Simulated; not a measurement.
# Pt2Co2F12, PBE: a self-consistent calculation at fixed positions

Program: an electronic-structure code (development build), plane waves with its own PAW datasets. The cell is strained, with displaced atoms. It was generated, and needn't be a real material.

## Input

Lengths are in Å, energies in eV and positions fractional. Keys for the starting density, mixing and convergence are left out.

```yaml
crystal:
  lattice:
    - [7.670298, 4.284948, -0.009411]
    - [-2.564395, 4.298162, -0.010079]
    - [0.004122, -2.873773, 4.586689]
  atoms:
    - { symbol: Pt, position: [0.999575, 0.996297, 0.998386] }
    - { symbol: Pt, position: [0.496732, 0.51061, 0.011461] }
    - { symbol: Co, position: [0.252857, 0.758068, 0.500304] }
    - { symbol: Co, position: [0.748249, 0.244787, 0.49376] }
    - { symbol: F, position: [0.113073, 0.756949, 0.755018] }
    - { symbol: F, position: [0.618848, 0.247586, 0.74556] }
    - { symbol: F, position: [0.440861, 0.667269, 0.741436] }
    - { symbol: F, position: [0.935014, 0.181895, 0.758842] }
    - { symbol: F, position: [0.322492, 0.196569, 0.759911] }
    - { symbol: F, position: [0.823691, 0.686525, 0.748815] }
    - { symbol: F, position: [0.379509, 0.751703, 0.254178] }
    - { symbol: F, position: [0.892322, 0.251337, 0.253797] }
    - { symbol: F, position: [0.061353, 0.823831, 0.249019] }
    - { symbol: F, position: [0.566878, 0.323712, 0.248561] }
    - { symbol: F, position: [0.174367, 0.305056, 0.247092] }
    - { symbol: F, position: [0.687113, 0.814576, 0.257758] }
kpoints:
  mp_grid: { grid: [2, 4, 4], shift: [0.5, 0.5, 0.0] }
magnetization:
  spin_polarized: false
scf:
  occupations: { method: fermi_dirac }
  lower_state_search: "off"
hamiltonian:
  pseudopotentials: { kind: paw }
  xc: pbe
basis:
  ecutwfc: 420
```

## Result

- Free energy: -44986.3880 eV per cell, -2811.6492 eV per atom (its zero depends on the PAW datasets)
- Energy extrapolated to zero smearing: -44986.1985 eV per cell
- Valence electrons: 154
- k-points at the start of the run: 16
- Spin: not polarised

Electrons near each atom are the smooth valence density's integral over a sphere (radii in Å: Pt 1.40, Co 1.39, F 0.96). The spheres may overlap, only waves up to 11 Å⁻¹ are summed, and the values aren't ionic charges.

| Atom | Electrons |
|---|---|
| Pt 1 | 18.18 |
| Pt 2 | 17.79 |
| Co 3 | 16.69 |
| Co 4 | 16.82 |
| F 5 | 6.77 |
| F 6 | 6.69 |
| F 7 | 6.73 |
| F 8 | 6.75 |
| F 9 | 6.78 |
| F 10 | 6.78 |
| F 11 | 6.76 |
| F 12 | 6.75 |
| F 13 | 6.75 |
| F 14 | 6.75 |
| F 15 | 6.78 |
| F 16 | 6.75 |

Long-wave Fourier components of the smooth valence density, as the integral over the cell of the density times exp(-iG·r), in electrons:

| h k l | d, Å | Re | Im |
|---|---|---|---|
| 1 0 0 | 8.360 | 0.59 | 0.15 |
| 1 0 -1 | 4.664 | 1.12 | -1.32 |
| 0 0 1 | 4.580 | -1.24 | -1.39 |
| 0 1 -1 | 4.398 | -0.58 | -0.07 |
| 0 1 0 | 4.383 | 1.05 | 0.63 |
| 1 -1 0 | 4.189 | 0.68 | 0.45 |
| 2 0 0 | 4.180 | 3.35 | 0.90 |
| 1 1 -1 | 4.105 | 2.32 | 1.40 |
| 1 -1 1 | 3.710 | 63.5 | 0.26 |
| 2 0 -1 | 3.704 | 63.4 | 0.30 |
| 1 1 0 | 3.634 | 61.3 | -0.48 |
| 1 0 1 | 3.581 | 1.42 | -0.61 |
| 2 -1 0 | 3.323 | -0.28 | -1.56 |
| 2 1 -1 | 3.234 | 3.18 | -1.32 |

This state isn't known to be the ground state. Spin polarisation was switched off, and a magnetic state may lie much lower.
